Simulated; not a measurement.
# PbLuNi, PBE0: a self-consistent calculation at fixed positions

Program: an electronic-structure code (development build), plane waves with its own PAW datasets. The cell is a known structure type with other elements put in, at an estimated volume. It was generated, and needn't be a real material.

## Input

Lengths are in Å, energies in eV and positions fractional. Keys for the starting density, mixing and convergence are left out.

```yaml
crystal:
  lattice:
    - [0.0, 3.139913, 3.139913]
    - [3.139913, 0.0, 3.139913]
    - [3.139913, 3.139913, 0.0]
  atoms:
    - { symbol: Pb, position: [0.0, 0.0, 0.0] }
    - { symbol: Lu, position: [0.5, 0.5, 0.5] }
    - { symbol: Ni, position: [0.25, 0.25, 0.25] }
kpoints:
  mp_grid: { grid: [3, 3, 3], shift: [0, 0, 0] }
magnetization:
  spin_polarized: false
scf:
  occupations: { method: fermi_dirac }
hamiltonian:
  pseudopotentials: { kind: paw }
  xc: pbe0
basis:
  ecutwfc: 420
```

## Result

The hybrid ran on the mesh above. Its free energy and density were then corrected to a 5×5×5 mesh, by adding the change that a PBE run showed between the two meshes.

- Free energy: -32476.0039 eV per cell, -10825.3346 eV per atom (its zero depends on the PAW datasets)
- Valence electrons: 57
- k-points at the start of the run: 4
- Spin: not polarised

Electrons near each atom are the smooth valence density's integral over a sphere (radii in Å: Pb 1.40, Lu 1.40, Ni 1.38). The spheres may overlap, only waves up to 11 Å⁻¹ are summed, and the values aren't ionic charges.

| Atom | Electrons |
|---|---|
| Pb 1 | 12.32 |
| Lu 2 | 22.93 |
| Ni 3 | 17.93 |

Long-wave Fourier components of the smooth valence density, as the integral over the cell of the density times exp(-iG·r), in electrons:

| h k l | d, Å | Re | Im |
|---|---|---|---|
| 0 0 1 | 3.626 | -9.95 | -14.9 |
| 0 1 0 | 3.626 | -9.95 | -14.9 |
| 1 0 0 | 3.626 | -9.95 | -14.9 |
| 1 1 1 | 3.626 | -9.95 | 14.9 |
| 0 1 1 | 3.140 | 11.4 | 0.00 |
| 1 0 1 | 3.140 | 11.4 | 0.00 |
| 1 1 0 | 3.140 | 11.4 | 0.00 |
| 0 1 -1 | 2.220 | 30.3 | 0.00 |
| 1 0 -1 | 2.220 | 30.3 | 0.00 |
| 1 1 2 | 2.220 | 30.3 | 0.00 |
| 1 2 1 | 2.220 | 30.3 | 0.00 |
| 1 -1 0 | 2.220 | 30.3 | 0.00 |
| 2 1 1 | 2.220 | 30.3 | 0.00 |
| 0 1 2 | 1.893 | -8.04 | 9.97 |

This state isn't known to be the ground state. Spin polarisation was switched off, and a magnetic state may lie much lower.
